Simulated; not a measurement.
# Ga2O4Cu2, r2SCAN +U: a self-consistent calculation at fixed positions

Program: an electronic-structure code (development build), plane waves with its own PAW datasets. The cell matches entry 1537363 of the Crystallography Open Database, at 1.002 times its volume per atom.

## Input

Lengths are in Å, energies in eV and positions fractional. Keys for the starting density, mixing and convergence are left out.

```yaml
crystal:
  lattice:
    - [11.16936684, 2.93022716, 0.0]
    - [0.76873277, -2.93022716, 0.0]
    - [5.20031704, 1.36427706, 2.59325499]
  atoms:
    - { symbol: Ga, position: [0.0, 0.5, 0.5] }
    - { symbol: Ga, position: [0.5, 0.0, 0.5] }
    - { symbol: O, position: [0.11, 0.0, 0.11] }
    - { symbol: O, position: [0.61, 0.5, 0.11] }
    - { symbol: O, position: [0.39, 0.5, 0.89] }
    - { symbol: O, position: [0.89, 0.0, 0.89] }
    - { symbol: Cu, position: [0.0, 0.0, 0.0] }
    - { symbol: Cu, position: [0.5, 0.5, 0.0] }
kpoints:
  mp_grid: { grid: [4, 6, 7], shift: [0.0, 0.0, 0.5] }
magnetization:
  spin_polarized: true
scf:
  occupations: { method: fermi_dirac }
hamiltonian:
  pseudopotentials: { kind: paw }
  xc: r2scan
  hubbard:
    projectors: all-electron-ortho-atomic
    sites: [{ species: Cu, l: d, u: 4.56, j: 0.69 }]
basis:
  ecutwfc: 500
```

## Result

- Free energy: -23117.9223 eV per cell, -2889.7403 eV per atom (its zero depends on the PAW datasets)
- Energy extrapolated to zero smearing: -23117.9223 eV per cell
- Valence electrons: 88
- k-points at the start of the run: 60
- Spin: collinear, with every site's spin moment under 0.01 μB

Electrons near each atom are the smooth valence density's integral over a sphere (radii in Å: Ga 1.40, O 0.95, Cu 1.40). The spheres may overlap, only waves up to 11 Å⁻¹ are summed, and the values aren't ionic charges.

| Atom | Electrons |
|---|---|
| Ga 1 | 12.79 |
| Ga 2 | 12.79 |
| O 3 | 5.79 |
| O 4 | 5.79 |
| O 5 | 5.79 |
| O 6 | 5.79 |
| Cu 7 | 18.81 |
| Cu 8 | 18.81 |

Long-wave Fourier components of the smooth valence density, as its integral over the cell times exp(-iG·r), in electrons:

| h k l | d, Å | Re | Im |
|---|---|---|---|
| 2 0 1 | 5.707 | 1.40 | 0.00 |
| 4 0 2 | 2.853 | 36.8 | 0.00 |
| 1 1 0 | 2.593 | 23.0 | 0.00 |
| 1 -1 0 | 2.593 | 23.0 | 0.00 |
| 0 0 1 | 2.593 | 23.0 | 0.00 |
| 1 1 1 | 2.508 | 45.9 | 0.00 |
| 1 -1 1 | 2.508 | 45.9 | 0.00 |
| 2 0 0 | 2.508 | 45.9 | 0.00 |
| 3 1 1 | 2.237 | 27.0 | 0.00 |
| 3 -1 1 | 2.237 | 27.0 | 0.00 |
| 2 0 2 | 2.237 | 27.0 | 0.00 |
| 4 0 1 | 2.083 | -2.99 | 0.00 |
| 3 1 2 | 2.083 | -2.99 | 0.00 |
| 3 -1 2 | 2.083 | -2.99 | 0.00 |

This state isn't known to be the ground state.
